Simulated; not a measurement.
# FW, PBE: a self-consistent calculation at fixed positions

Program: an electronic-structure code (development build), plane waves with its own PAW datasets. The cell is a known structure type with other elements put in, then strained and with its atoms displaced. It was generated, and needn't be a real material.

## Input

Lengths are in Å, energies in eV and positions fractional. Keys for the starting density, mixing and convergence are left out.

```yaml
crystal:
  lattice:
    - [1.563732, 2.541617, 0.019089]
    - [-1.41341, 2.454828, 0.026735]
    - [-0.007487, 0.025907, 2.922115]
  atoms:
    - { symbol: F, position: [0.988671, 0.022826, 0.973649] }
    - { symbol: W, position: [0.302297, 0.376411, 0.502878] }
kpoints:
  mp_grid: { grid: [7, 7, 6], shift: [0.5, 0.0, 0.5] }
magnetization:
  spin_polarized: false
scf:
  occupations: { method: fermi_dirac }
  lower_state_search: "off"
hamiltonian:
  pseudopotentials: { kind: paw }
  xc: pbe
basis:
  ecutwfc: 420
```

## Result

- Free energy: -11187.9453 eV per cell, -5593.9727 eV per atom (its zero depends on the PAW datasets)
- Energy extrapolated to zero smearing: -11187.9205 eV per cell
- Valence electrons: 21
- k-points at the start of the run: 147
- Spin: not polarised

Electrons near each atom are the smooth valence density's integral over a sphere (radii in Å: F 0.96, W 1.40). The spheres may overlap, only waves up to 11 Å⁻¹ are summed, and the values aren't ionic charges.

| Atom | Electrons |
|---|---|
| F 1 | 6.84 |
| W 2 | 12.69 |

Long-wave Fourier components of the smooth valence density, as its integral over the cell times exp(-iG·r), in electrons:

| h k l | d, Å | Re | Im |
|---|---|---|---|
| 0 0 1 | 2.922 | -2.06 | 0.97 |
| 1 0 0 | 2.623 | 2.81 | -5.48 |
| 1 1 0 | 2.495 | 2.17 | 4.80 |
| 0 1 0 | 2.490 | 0.53 | -4.65 |
| 1 0 1 | 1.956 | 5.05 | 4.41 |
| 1 0 -1 | 1.948 | 4.95 | 3.18 |
| 1 1 1 | 1.915 | 5.24 | -2.84 |
| 0 1 1 | 1.909 | 6.35 | 2.44 |
| 0 1 -1 | 1.882 | 5.94 | 1.29 |
| 1 1 -1 | 1.880 | 5.19 | -3.88 |
| 2 1 0 | 1.490 | 4.46 | 0.22 |
| 1 -1 0 | 1.487 | 4.22 | 1.38 |
| 0 0 2 | 1.461 | 4.30 | 0.78 |
| 1 2 0 | 1.416 | 3.84 | -1.05 |

This state isn't known to be the ground state.
